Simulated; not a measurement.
# Bi2Cd2Br2S4Tl, a composed functional: a self-consistent calculation at fixed positions

Program: an electronic-structure code (development build), plane waves with its own PAW datasets. The cell is a crystal's, with a point defect. It was generated, and needn't be a real material.

## Input

Lengths are in Å, energies in eV and positions fractional. Keys for the starting density, mixing and convergence are left out.

```yaml
crystal:
  lattice:
    - [-0.007276, 4.238658, 0.016238]
    - [6.764536, -2.131096, 0.057595]
    - [0.089436, -0.039107, -10.122304]
  atoms:
    - { symbol: Bi, position: [0.288272, 0.56715, 0.29582] }
    - { symbol: Bi, position: [0.728639, 0.436242, 0.709871] }
    - { symbol: Cd, position: [0.004821, 0.984341, 0.487319] }
    - { symbol: Cd, position: [0.970186, 0.01754, 0.002093] }
    - { symbol: Br, position: [0.581887, 0.26439, 0.07514] }
    - { symbol: Br, position: [0.285799, 0.700856, 0.928504] }
    - { symbol: S, position: [0.91711, 0.86299, 0.268777] }
    - { symbol: S, position: [0.134924, 0.181141, 0.740923] }
    - { symbol: S, position: [0.336911, 0.734083, 0.543464] }
    - { symbol: S, position: [0.700262, 0.32604, 0.444241] }
    - { symbol: Tl, position: [0.260492, 0.925365, 0.715343] }
kpoints:
  mp_grid: { grid: [5, 3, 2], shift: [0.5, 0.0, 0.5] }
magnetization:
  spin_polarized: false
scf:
  occupations: { method: fermi_dirac }
  lower_state_search: "off"
hamiltonian:
  pseudopotentials: { kind: paw }
  xc:
    exchange: { pbe: { weight: 1.0, kappa: 0.581, mu: 0.2405 } }
    correlation: pbesol
basis:
  ecutwfc: 420
```

## Result

- Free energy: -62115.3962 eV per cell, -5646.8542 eV per atom (its zero depends on the PAW datasets)
- Energy extrapolated to zero smearing: -62115.3344 eV per cell
- Valence electrons: 121
- k-points at the start of the run: 15
- Spin: not polarised

Electrons near each atom are the smooth valence density's integral over a sphere (radii in Å: Bi 1.40, Cd 1.40, Br 1.40, S 1.32, Tl 1.40). The spheres may overlap, only waves up to 11 Å⁻¹ are summed, and the values aren't ionic charges.

| Atom | Electrons |
|---|---|
| Bi 1 | 12.58 |
| Bi 2 | 12.70 |
| Cd 3 | 18.78 |
| Cd 4 | 18.55 |
| Br 5 | 6.03 |
| Br 6 | 6.05 |
| S 7 | 5.25 |
| S 8 | 5.71 |
| S 9 | 5.42 |
| S 10 | 5.12 |
| Tl 11 | 11.92 |

Long-wave Fourier components of the smooth valence density, as its integral over the cell times exp(-iG·r), in electrons:

| h k l | d, Å | Re | Im |
|---|---|---|---|
| 0 0 1 | 10.123 | -10.0 | 9.60 |
| 0 1 0 | 6.761 | 22.9 | 4.60 |
| 0 1 -1 | 5.625 | -1.17 | -12.1 |
| 0 1 1 | 5.620 | 9.17 | 0.43 |
| 0 0 2 | 5.061 | 9.74 | -0.34 |
| 0 1 -2 | 4.053 | 39.3 | 0.43 |
| 0 1 2 | 4.050 | 26.6 | -5.58 |
| 1 -1 0 | 4.048 | 17.6 | -7.27 |
| 1 0 0 | 4.041 | 24.7 | -8.77 |
| 1 -1 -1 | 3.768 | -17.2 | 13.6 |
| 1 0 -1 | 3.763 | 0.21 | 3.98 |
| 1 -1 1 | 3.750 | 20.2 | -0.36 |
| 1 0 1 | 3.743 | -1.62 | 2.63 |
| 0 2 0 | 3.381 | 31.0 | 6.87 |

This state isn't known to be the ground state.
